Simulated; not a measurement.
# Tb2O4, r2SCAN +U: a self-consistent calculation at fixed positions

Program: an electronic-structure code (development build), plane waves with its own PAW datasets. The cell is a known structure type with other elements put in, at an estimated volume. It was generated, and needn't be a real material.

## Input

Lengths are in Å, energies in eV and positions fractional. Keys for the starting density, mixing and convergence are left out.

```yaml
crystal:
  lattice:
    - [2.5624497, 2.5624497, 0.0]
    - [-2.5624497, 2.5624497, 0.0]
    - [0.0, 0.0, 5.1248994]
  atoms:
    - { symbol: Tb, position: [0.0, 0.0, 0.0], spin: 7.0 }
    - { symbol: Tb, position: [0.5, 0.5, 0.5], spin: -7.0 }
    - { symbol: O, position: [0.5, 0.0, 0.25] }
    - { symbol: O, position: [0.0, 0.5, 0.75] }
    - { symbol: O, position: [0.5, 0.0, 0.75] }
    - { symbol: O, position: [0.0, 0.5, 0.25] }
kpoints:
  mp_grid: { grid: [5, 5, 4], shift: [0.5, 0.5, 0.5] }
magnetization:
  spin_polarized: true
scf:
  occupations: { method: fermi_dirac, width: 0.0136 }
hamiltonian:
  pseudopotentials: { kind: paw }
  xc: r2scan
  hubbard:
    projectors: all-electron-ortho-atomic
    sites: [{ species: Tb, l: f, u_eff: 3.74 }]
basis:
  ecutwfc: 500
```

## Result

- Free energy: -22195.7564 eV per cell, -3699.2927 eV per atom (its zero depends on the PAW datasets)
- Energy extrapolated to zero smearing: -22195.7564 eV per cell
- Valence electrons: 62
- k-points at the start of the run: 12
- Spin: collinear
- Total spin moment of the cell: about 0.0 μB

Electrons near each atom are the smooth valence density's integral over a sphere (radii in Å: Tb 1.40, O 0.95). The spheres may overlap, only waves up to 11 Å⁻¹ are summed, and the values aren't ionic charges. The spin moments are the program's own, from other spheres that don't overlap.

| Atom | Electrons | Spin moment, μB |
|---|---|---|
| Tb 1 | 16.96 | 6.56 |
| Tb 2 | 16.96 | -6.56 |
| O 3 | 5.83 | 0.00 |
| O 4 | 5.83 | 0.00 |
| O 5 | 5.83 | 0.00 |
| O 6 | 5.83 | 0.00 |

Long-wave Fourier components of the smooth valence density, as its integral over the cell times exp(-iG·r), in electrons:

| h k l | d, Å | Re | Im |
|---|---|---|---|
| 0 1 1 | 2.959 | 22.4 | 0.00 |
| 0 1 -1 | 2.959 | 22.4 | 0.00 |
| 1 0 1 | 2.959 | 22.4 | 0.00 |
| 1 0 -1 | 2.959 | 22.4 | 0.00 |
| 0 0 2 | 2.562 | 3.39 | 0.00 |
| 1 1 0 | 2.562 | 3.40 | 0.00 |
| 1 -1 0 | 2.562 | 3.40 | 0.00 |
| 0 2 0 | 1.812 | 23.3 | 0.00 |
| 1 1 2 | 1.812 | 23.3 | 0.00 |
| 1 1 -2 | 1.812 | 23.3 | 0.00 |
| 1 -1 2 | 1.812 | 23.3 | 0.00 |
| 1 -1 -2 | 1.812 | 23.3 | 0.00 |
| 2 0 0 | 1.812 | 23.3 | 0.00 |
| 0 1 3 | 1.545 | 9.44 | 0.00 |

This state isn't known to be the ground state. An open f shell has many self-consistent states, and a run often ends in a higher one.
